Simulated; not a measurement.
# Mg2B2, PBE: a self-consistent calculation at fixed positions

Program: an electronic-structure code (development build), plane waves with its own PAW datasets. The cell is a known structure type with other elements put in, at an estimated volume. It was generated, and needn't be a real material.

## Input

Lengths are in Å, energies in eV and positions fractional. Keys for the starting density, mixing and convergence are left out.

```yaml
crystal:
  lattice:
    - [1.720391, 2.979802, 0.0]
    - [-1.720391, 2.979802, 0.0]
    - [0.0, 0.0, 4.158039]
  atoms:
    - { symbol: Mg, position: [0.3333, 0.3334, 0.25] }
    - { symbol: Mg, position: [0.6666, 0.6667, 0.75] }
    - { symbol: B, position: [0.0, 0.0, 0.0] }
    - { symbol: B, position: [0.0, 0.0, 0.5] }
kpoints:
  mp_grid: { grid: [6, 6, 4], shift: [0.0, 0.0, 0.0] }
magnetization:
  spin_polarized: false
scf:
  occupations: { method: cold, width: 0.0555 }
  lower_state_search: "off"
hamiltonian:
  pseudopotentials: { kind: paw }
  xc: pbe
basis:
  ecutwfc: 420
```

## Result

- Free energy: -4156.0726 eV per cell, -1039.0181 eV per atom (its zero depends on the PAW datasets)
- Energy extrapolated to zero smearing: -4156.0722 eV per cell
- Valence electrons: 26
- k-points at the start of the run: 39
- Spin: not polarised

Electrons near each atom are the smooth valence density's integral over a sphere (radii in Å: Mg 1.40, B 1.15). The spheres may overlap, only waves up to 11 Å⁻¹ are summed, and the values aren't ionic charges.

| Atom | Electrons |
|---|---|
| Mg 1 | 9.73 |
| Mg 2 | 9.73 |
| B 3 | 2.84 |
| B 4 | 2.84 |

Long-wave Fourier components of the smooth valence density, as its integral over the cell times exp(-iG·r), in electrons:

| h k l | d, Å | Re | Im |
|---|---|---|---|
| 0 1 0 | 2.980 | -4.34 | 0.00 |
| 1 0 0 | 2.980 | -4.34 | 0.00 |
| 1 1 0 | 2.980 | -4.34 | 0.00 |
| 0 1 1 | 2.422 | -11.1 | 0.00 |
| 0 1 -1 | 2.422 | 11.1 | 0.00 |
| 1 0 1 | 2.422 | -11.1 | 0.00 |
| 1 0 -1 | 2.422 | 11.1 | 0.00 |
| 1 1 1 | 2.422 | 11.1 | 0.00 |
| 1 1 -1 | 2.422 | -11.1 | 0.00 |
| 0 0 2 | 2.079 | -10.7 | 0.00 |
| 1 -1 0 | 1.720 | 10.7 | 0.01 |
| 1 2 0 | 1.720 | 10.7 | 0.00 |
| 2 1 0 | 1.720 | 10.7 | 0.00 |
| 0 1 2 | 1.705 | 5.50 | 0.00 |

This state isn't known to be the ground state.
